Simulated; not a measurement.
# Dy4As4Te4, a composed functional: a self-consistent calculation at fixed positions

Program: an electronic-structure code (development build), plane waves with its own PAW datasets. The cell is strained, with displaced atoms. It was generated, and needn't be a real material.

## Input

Lengths are in Å, energies in eV and positions fractional. Keys for the starting density, mixing and convergence are left out.

```yaml
crystal:
  lattice:
    - [7.632589, -0.07039, -0.040858]
    - [-0.037797, 3.974986, 0.064094]
    - [-0.053579, 0.156529, 9.777736]
  atoms:
    - { symbol: Dy, position: [0.247021, 0.277577, 0.342864] }
    - { symbol: Dy, position: [0.273153, 0.771373, 0.842068] }
    - { symbol: Dy, position: [0.74756, 0.264083, 0.16291] }
    - { symbol: Dy, position: [0.760018, 0.746034, 0.655112] }
    - { symbol: As, position: [0.090649, 0.250788, 0.040682] }
    - { symbol: As, position: [0.396033, 0.738764, 0.542601] }
    - { symbol: As, position: [0.590006, 0.241983, 0.468676] }
    - { symbol: As, position: [0.916013, 0.732354, 0.961972] }
    - { symbol: Te, position: [0.08453, 0.257194, 0.644375] }
    - { symbol: Te, position: [0.432436, 0.743826, 0.148715] }
    - { symbol: Te, position: [0.590515, 0.251398, 0.850766] }
    - { symbol: Te, position: [0.916268, 0.756138, 0.353033] }
kpoints:
  mp_grid: { grid: [3, 5, 2], shift: [0.0, 0.0, 0.0] }
magnetization:
  spin_polarized: false
scf:
  occupations: { method: fermi_dirac }
  lower_state_search: "off"
hamiltonian:
  pseudopotentials: { kind: paw }
  xc: { exchange: rpw86, correlation: lda }
basis:
  ecutwfc: 420
```

## Result

- Free energy: -91051.3642 eV per cell, -7587.6137 eV per atom (its zero depends on the PAW datasets)
- Energy extrapolated to zero smearing: -91050.6855 eV per cell
- Valence electrons: 204
- k-points at the start of the run: 16
- Spin: not polarised

Electrons near each atom are the smooth valence density's integral over a sphere (radii in Å: Dy 1.40, As 1.40, Te 1.40). The spheres may overlap, only waves up to 11 Å⁻¹ are summed, and the values aren't ionic charges.

| Atom | Electrons |
|---|---|
| Dy 1 | 17.93 |
| Dy 2 | 17.92 |
| Dy 3 | 17.95 |
| Dy 4 | 17.93 |
| As 5 | 14.18 |
| As 6 | 14.15 |
| As 7 | 14.15 |
| As 8 | 14.16 |
| Te 9 | 14.30 |
| Te 10 | 14.32 |
| Te 11 | 14.32 |
| Te 12 | 14.32 |

Long-wave Fourier components of the smooth valence density, as its integral over the cell times exp(-iG·r), in electrons:

| h k l | d, Å | Re | Im |
|---|---|---|---|
| 0 0 1 | 9.774 | -1.45 | 0.18 |
| 1 0 0 | 7.631 | -0.90 | 0.45 |
| 1 0 -1 | 6.045 | 11.3 | 2.38 |
| 1 0 1 | 5.985 | 13.3 | -0.38 |
| 0 0 2 | 4.887 | 4.16 | -1.83 |
| 1 0 -2 | 4.135 | -19.2 | -0.94 |
| 1 0 2 | 4.096 | 22.9 | -2.73 |
| 0 1 0 | 3.973 | -4.51 | 0.04 |
| 2 0 0 | 3.816 | -16.0 | 3.46 |
| 0 1 1 | 3.722 | -22.8 | 3.83 |
| 0 1 -1 | 3.640 | 23.8 | -2.96 |
| 2 0 -1 | 3.567 | -10.5 | 0.97 |
| 1 -1 0 | 3.551 | -1.28 | 0.87 |
| 2 0 1 | 3.542 | 18.0 | -1.74 |

This state isn't known to be the ground state.
